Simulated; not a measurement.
# BiEr, PBE: a self-consistent calculation at fixed positions

Program: an electronic-structure code (development build), plane waves with its own PAW datasets. The cell is strained, with displaced atoms. It was generated, and needn't be a real material.

## Input

Lengths are in Å, energies in eV and positions fractional. Keys for the starting density, mixing and convergence are left out.

```yaml
crystal:
  lattice:
    - [-0.025407, 3.016492, 3.013975]
    - [3.008666, -0.03641, 3.024978]
    - [3.032565, 3.051393, -0.060309]
  atoms:
    - { symbol: Bi, position: [0.995322, 0.98067, 0.02996] }
    - { symbol: Er, position: [0.503546, 0.519588, 0.571364], spin: 3.0 }
kpoints:
  mp_grid: { grid: [5, 5, 5], shift: [0.5, 0.5, 0.0] }
magnetization:
  spin_polarized: true
scf:
  occupations: { method: gaussian, width: 0.257 }
hamiltonian:
  pseudopotentials: { kind: paw }
  xc: pbe
basis:
  ecutwfc: 420
```

## Result

- Free energy: -24484.8848 eV per cell, -12242.4424 eV per atom (its zero depends on the PAW datasets)
- Energy extrapolated to zero smearing: -24484.8289 eV per cell
- Valence electrons: 37
- k-points at the start of the run: 63
- Spin: collinear
- Total spin moment of the cell: about 2.7 μB

Electrons near each atom are the smooth valence density's integral over a sphere (radii in Å: Bi 1.40, Er 1.40). The spheres may overlap, only waves up to 11 Å⁻¹ are summed, and the values aren't ionic charges. The spin moments are the program's own, from other spheres that don't overlap.

| Atom | Electrons | Spin moment, μB |
|---|---|---|
| Bi 1 | 13.16 | 0.01 |
| Er 2 | 20.00 | 2.63 |

Long-wave Fourier components of the smooth valence density, as its integral over the cell times exp(-iG·r), in electrons:

| h k l | d, Å | Re | Im |
|---|---|---|---|
| 0 0 1 | 3.562 | -5.16 | 5.17 |
| 0 1 0 | 3.525 | -6.52 | 3.09 |
| 1 0 0 | 3.508 | -6.57 | 0.63 |
| 1 1 1 | 3.469 | -3.86 | 8.49 |
| 1 0 1 | 3.051 | 21.0 | -7.89 |
| 1 1 0 | 3.049 | 22.4 | -0.90 |
| 0 1 1 | 3.033 | 20.2 | -8.38 |
| 0 1 -1 | 2.182 | 15.4 | 5.12 |
| 1 0 -1 | 2.168 | 15.0 | 5.67 |
| 1 -1 0 | 2.152 | 15.9 | 0.66 |
| 1 1 2 | 2.150 | 10.4 | -10.6 |
| 1 2 1 | 2.133 | 13.1 | -6.79 |
| 2 1 1 | 2.132 | 13.8 | -6.37 |
| 1 1 -1 | 1.858 | -5.44 | -1.61 |

This state isn't known to be the ground state. An open f shell has many self-consistent states, and a run often ends in a higher one.
